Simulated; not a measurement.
# Pd2Nb, a composed functional: a self-consistent calculation at fixed positions

Program: an electronic-structure code (development build), plane waves with its own PAW datasets. The cell is a known structure type with other elements put in, then strained and with its atoms displaced. It was generated, and needn't be a real material.

## Input

Lengths are in Å, energies in eV and positions fractional. Keys for the starting density, mixing and convergence are left out.

```yaml
crystal:
  lattice:
    - [0.064139, 0.038442, 3.802809]
    - [2.825299, -0.028426, 0.04901]
    - [1.339369, 4.200262, -1.834314]
  atoms:
    - { symbol: Pd, position: [0.330871, 0.637218, 0.688859] }
    - { symbol: Pd, position: [0.633588, 0.316649, 0.322214] }
    - { symbol: Nb, position: [0.984266, 0.978274, 0.990833] }
kpoints:
  mp_grid: { grid: [3, 4, 3], shift: [0, 0, 0] }
magnetization:
  spin_polarized: false
scf:
  occupations: { method: cold, width: 0.0356 }
hamiltonian:
  pseudopotentials: { kind: paw }
  xc:
    exchange: pbe
    correlation: pbe
    exx: { coeff: 0.47, omega: 0.29 }
basis:
  ecutwfc: 420
```

## Result

The hybrid ran on the mesh above. Its free energy and density were then corrected to a 5×7×4 mesh, by adding the change that a PBE run showed between the two meshes.

- Free energy: -18512.6837 eV per cell, -6170.8946 eV per atom (its zero depends on the PAW datasets)
- Valence electrons: 49
- k-points at the start of the run: 19
- Spin: not polarised

Electrons near each atom are the smooth valence density's integral over a sphere (radii in Å: Pd 1.40, Nb 1.40). The spheres may overlap, only waves up to 11 Å⁻¹ are summed, and the values aren't ionic charges.

| Atom | Electrons |
|---|---|
| Pd 1 | 17.67 |
| Pd 2 | 17.63 |
| Nb 3 | 11.33 |

Long-wave Fourier components of the smooth valence density, as its integral over the cell times exp(-iG·r), in electrons:

| h k l | d, Å | Re | Im |
|---|---|---|---|
| 0 0 1 | 4.232 | -2.61 | 0.93 |
| 1 0 0 | 3.494 | -7.29 | -0.91 |
| 1 0 -1 | 3.441 | -5.29 | -1.61 |
| 0 1 0 | 2.695 | -5.53 | -0.86 |
| 0 1 1 | 2.662 | -6.03 | -0.18 |
| 1 1 0 | 2.305 | 21.8 | 5.62 |
| 1 0 1 | 2.288 | 22.0 | 2.06 |
| 1 0 -2 | 2.243 | 21.5 | 3.04 |
| 1 -1 -1 | 2.230 | 21.5 | -0.39 |
| 0 0 2 | 2.116 | -6.70 | 1.25 |
| 1 1 -1 | 2.028 | -2.92 | -1.32 |
| 1 1 1 | 2.021 | -1.64 | -0.10 |
| 0 1 -1 | 2.017 | 18.2 | 2.94 |
| 1 -1 0 | 1.996 | -1.97 | 0.05 |

This state isn't known to be the ground state.
